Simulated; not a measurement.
# YbBi, PBE: a self-consistent calculation at fixed positions

Program: an electronic-structure code (development build), plane waves with its own PAW datasets. The cell is a known structure type with other elements put in, at an estimated volume. It was generated, and needn't be a real material.

## Input

Lengths are in Å, energies in eV and positions fractional. Keys for the starting density, mixing and convergence are left out.

```yaml
crystal:
  lattice:
    - [3.952635, 0.0, 0.0]
    - [0.0, 3.952635, 0.0]
    - [0.0, 0.0, 3.952635]
  atoms:
    - { symbol: Yb, position: [0.5, 0.5, 0.5] }
    - { symbol: Bi, position: [0.0, 0.0, 0.0] }
kpoints:
  mp_grid: { grid: [5, 5, 5], shift: [0.5, 0.5, 0.5] }
magnetization:
  spin_polarized: false
scf:
  occupations: { method: fermi_dirac, width: 0.0421 }
  lower_state_search: "off"
hamiltonian:
  pseudopotentials: { kind: paw }
  xc: pbe
basis:
  ecutwfc: 420
```

## Result

- Free energy: -26192.7662 eV per cell, -13096.3831 eV per atom (its zero depends on the PAW datasets)
- Energy extrapolated to zero smearing: -26192.7563 eV per cell
- Valence electrons: 39
- k-points at the start of the run: 10
- Spin: not polarised

Electrons near each atom are the smooth valence density's integral over a sphere (radii in Å: Yb 1.40, Bi 1.40). The spheres may overlap, only waves up to 11 Å⁻¹ are summed, and the values aren't ionic charges.

| Atom | Electrons |
|---|---|
| Yb 1 | 21.97 |
| Bi 2 | 12.90 |

Long-wave Fourier components of the smooth valence density, as its integral over the cell times exp(-iG·r), in electrons:

| h k l | d, Å | Re | Im |
|---|---|---|---|
| 0 0 1 | 3.953 | -8.64 | 0.00 |
| 0 1 0 | 3.953 | -8.64 | 0.00 |
| 1 0 0 | 3.953 | -8.64 | 0.00 |
| 0 1 1 | 2.795 | 23.0 | 0.00 |
| 0 1 -1 | 2.795 | 23.0 | 0.00 |
| 1 0 1 | 2.795 | 23.0 | 0.00 |
| 1 0 -1 | 2.795 | 23.0 | 0.00 |
| 1 1 0 | 2.795 | 23.0 | 0.00 |
| 1 -1 0 | 2.795 | 23.0 | 0.00 |
| 1 1 1 | 2.282 | -8.18 | 0.00 |
| 1 1 -1 | 2.282 | -8.18 | 0.00 |
| 1 -1 1 | 2.282 | -8.18 | 0.00 |
| 1 -1 -1 | 2.282 | -8.18 | 0.00 |
| 0 0 2 | 1.976 | 16.0 | 0.00 |

This state isn't known to be the ground state.
